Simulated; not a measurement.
# Na4AuP2, PBE: a self-consistent calculation at fixed positions

Program: an electronic-structure code (development build), plane waves with its own PAW datasets. The cell is a known structure type with other elements put in, at an estimated volume. It was generated, and needn't be a real material.

## Input

Lengths are in Å, energies in eV and positions fractional. Keys for the starting density, mixing and convergence are left out.

```yaml
crystal:
  lattice:
    - [5.006078, 0.0, 0.0]
    - [-2.503039, 4.335396, 0.0]
    - [0.0, -2.890261, 8.479075]
  atoms:
    - { symbol: Na, position: [0.2075, 0.415, 0.6225] }
    - { symbol: Na, position: [0.7925, 0.585, 0.3775] }
    - { symbol: Au, position: [0.0, 0.0, 0.0] }
    - { symbol: P, position: [0.0933, 0.1866, 0.2799] }
    - { symbol: P, position: [0.9067, 0.8134, 0.7201] }
    - { symbol: Na, position: [0.4019, 0.8038, 0.2057] }
    - { symbol: Na, position: [0.5981, 0.1962, 0.7943] }
kpoints:
  mp_grid: { grid: [4, 5, 2], shift: [0.5, 0.0, 0.0] }
magnetization:
  spin_polarized: false
scf:
  occupations: { method: fermi_dirac }
  lower_state_search: "off"
hamiltonian:
  pseudopotentials: { kind: paw }
  xc: pbe
basis:
  ecutwfc: 420
```

## Result

- Free energy: -20608.9786 eV per cell, -2944.1398 eV per atom (its zero depends on the PAW datasets)
- Energy extrapolated to zero smearing: -20608.9225 eV per cell
- Valence electrons: 65
- k-points at the start of the run: 20
- Spin: not polarised

Electrons near each atom are the smooth valence density's integral over a sphere (radii in Å: Na 1.40, Au 1.40, P 1.39). The spheres may overlap, only waves up to 11 Å⁻¹ are summed, and the values aren't ionic charges.

| Atom | Electrons |
|---|---|
| Na 1 | 8.27 |
| Na 2 | 8.27 |
| Au 3 | 17.90 |
| P 4 | 4.43 |
| P 5 | 4.43 |
| Na 6 | 8.25 |
| Na 7 | 8.25 |

Long-wave Fourier components of the smooth valence density, as its integral over the cell times exp(-iG·r), in electrons:

| h k l | d, Å | Re | Im |
|---|---|---|---|
| 0 0 1 | 8.479 | 8.58 | 0.00 |
| 0 1 -1 | 4.274 | 11.8 | 0.00 |
| 1 0 0 | 4.274 | 11.9 | 0.00 |
| 1 -1 0 | 4.274 | 11.8 | 0.00 |
| 0 0 2 | 4.239 | -3.34 | 0.00 |
| 0 1 0 | 4.104 | 9.00 | 0.00 |
| 1 0 -1 | 4.104 | 9.00 | 0.00 |
| 1 -1 1 | 4.104 | 9.00 | 0.00 |
| 0 1 -2 | 3.582 | 5.61 | 0.00 |
| 1 0 1 | 3.582 | 5.61 | 0.00 |
| 1 -1 -1 | 3.582 | 5.61 | 0.00 |
| 0 1 1 | 3.300 | 35.5 | 0.00 |
| 1 0 -2 | 3.300 | 35.5 | 0.00 |
| 1 -1 2 | 3.300 | 35.5 | 0.00 |

This state isn't known to be the ground state.
